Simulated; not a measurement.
# PbLuNi, PBE: a self-consistent calculation at fixed positions

Program: an electronic-structure code (development build), plane waves with its own PAW datasets. The cell is a known structure type with other elements put in, at an estimated volume. It was generated, and needn't be a real material.

## Input

Lengths are in Å, energies in eV and positions fractional. Keys for the starting density, mixing and convergence are left out.

```yaml
crystal:
  lattice:
    - [0.0, 3.139913, 3.139913]
    - [3.139913, 0.0, 3.139913]
    - [3.139913, 3.139913, 0.0]
  atoms:
    - { symbol: Pb, position: [0.0, 0.0, 0.0] }
    - { symbol: Lu, position: [0.5, 0.5, 0.5] }
    - { symbol: Ni, position: [0.25, 0.25, 0.25] }
kpoints:
  mp_grid: { grid: [5, 5, 5], shift: [0.0, 0.0, 0.0] }
magnetization:
  spin_polarized: false
scf:
  occupations: { method: fermi_dirac }
  lower_state_search: "off"
hamiltonian:
  pseudopotentials: { kind: paw }
  xc: pbe
basis:
  ecutwfc: 420
```

## Result

- Free energy: -32479.6159 eV per cell, -10826.5386 eV per atom (its zero depends on the PAW datasets)
- Energy extrapolated to zero smearing: -32479.5756 eV per cell
- Valence electrons: 57
- k-points at the start of the run: 10
- Spin: not polarised

Electrons near each atom are the smooth valence density's integral over a sphere (radii in Å: Pb 1.40, Lu 1.40, Ni 1.38). The spheres may overlap, only waves up to 11 Å⁻¹ are summed, and the values aren't ionic charges.

| Atom | Electrons |
|---|---|
| Pb 1 | 12.32 |
| Lu 2 | 23.00 |
| Ni 3 | 17.86 |

Long-wave Fourier components of the smooth valence density, as the integral over the cell of the density times exp(-iG·r), in electrons:

| h k l | d, Å | Re | Im |
|---|---|---|---|
| 0 0 1 | 3.626 | -10.0 | -14.8 |
| 0 1 0 | 3.626 | -10.0 | -14.8 |
| 1 0 0 | 3.626 | -10.0 | -14.8 |
| 1 1 1 | 3.626 | -10.0 | 14.8 |
| 0 1 1 | 3.140 | 11.5 | 0.00 |
| 1 0 1 | 3.140 | 11.5 | 0.00 |
| 1 1 0 | 3.140 | 11.5 | 0.00 |
| 0 1 -1 | 2.220 | 30.2 | 0.00 |
| 1 0 -1 | 2.220 | 30.2 | 0.00 |
| 1 1 2 | 2.220 | 30.2 | 0.00 |
| 1 2 1 | 2.220 | 30.2 | 0.00 |
| 1 -1 0 | 2.220 | 30.2 | 0.00 |
| 2 1 1 | 2.220 | 30.2 | 0.00 |
| 0 1 2 | 1.893 | -8.03 | 9.92 |

This state isn't known to be the ground state. Spin polarisation was switched off, and a magnetic state may lie much lower.
